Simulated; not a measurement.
# CdIn2Si4, LDA with spin-orbit coupling: a self-consistent calculation at fixed positions

Program: an electronic-structure code (development build), plane waves with its own PAW datasets. The cell is a known structure type with other elements put in, at an estimated volume. It was generated, and needn't be a real material.

## Input

Lengths are in Å, energies in eV and positions fractional. Keys for the starting density, mixing and convergence are left out.

```yaml
crystal:
  lattice:
    - [0.0, 5.505048, 0.0]
    - [5.505048, 0.0, 0.0]
    - [2.752524, 2.752524, -5.501056]
  atoms:
    - { symbol: Cd, position: [0.0, 0.0, 0.0] }
    - { symbol: In, position: [0.5, 0.5, 0.0] }
    - { symbol: In, position: [0.75, 0.25, 0.5] }
    - { symbol: Si, position: [0.37, 0.39, 0.74] }
    - { symbol: Si, position: [0.61, 0.11, 0.26] }
    - { symbol: Si, position: [0.89, 0.87, 0.74] }
    - { symbol: Si, position: [0.13, 0.63, 0.26] }
kpoints:
  mp_grid: { grid: [4, 4, 3], shift: [0.0, 0.0, 0.5] }
magnetization:
  noncollinear: true
  spin_orbit: true
scf:
  occupations: { method: fermi_dirac, width: 0.0176 }
hamiltonian:
  pseudopotentials: { kind: paw_fr }
  xc: lda
basis:
  ecutwfc: 420
```

## Result

- Free energy: -21465.6826 eV per cell, -3066.5261 eV per atom (its zero depends on the PAW datasets)
- Energy extrapolated to zero smearing: -21465.6808 eV per cell
- Valence electrons: 62
- k-points at the start of the run: 26
- Spin: spinor wavefunctions, with every site's spin moment under 0.01 μB

Electrons near each atom are the smooth valence density's integral over a sphere (radii in Å: Cd 1.40, In 1.40, Si 1.40). The spheres may overlap, only waves up to 11 Å⁻¹ are summed, and the values aren't ionic charges.

| Atom | Electrons |
|---|---|
| Cd 1 | 19.17 |
| In 2 | 11.95 |
| In 3 | 11.95 |
| Si 4 | 3.26 |
| Si 5 | 3.26 |
| Si 6 | 3.27 |
| Si 7 | 3.27 |

Long-wave Fourier components of the smooth valence density, as its integral over the cell times exp(-iG·r), in electrons:

| h k l | d, Å | Re | Im |
|---|---|---|---|
| 0 0 1 | 5.501 | 16.8 | 0.00 |
| 0 1 0 | 4.923 | 6.62 | -9.90 |
| 0 1 1 | 4.923 | 6.63 | 9.91 |
| 1 0 0 | 4.923 | 6.63 | 9.91 |
| 1 0 1 | 4.923 | 6.62 | -9.91 |
| 1 1 1 | 3.893 | 15.5 | 0.00 |
| 1 -1 0 | 3.893 | 15.5 | 0.00 |
| 1 1 0 | 3.178 | 29.8 | 4.77 |
| 1 1 2 | 3.178 | 29.8 | -4.78 |
| 1 -1 1 | 3.178 | 29.8 | 4.74 |
| 1 -1 -1 | 3.178 | 29.7 | -4.75 |
| 0 1 2 | 3.052 | 5.88 | -7.87 |
| 0 1 -1 | 3.052 | 5.88 | 7.87 |
| 1 0 2 | 3.052 | 5.88 | 7.87 |

This state isn't known to be the ground state.
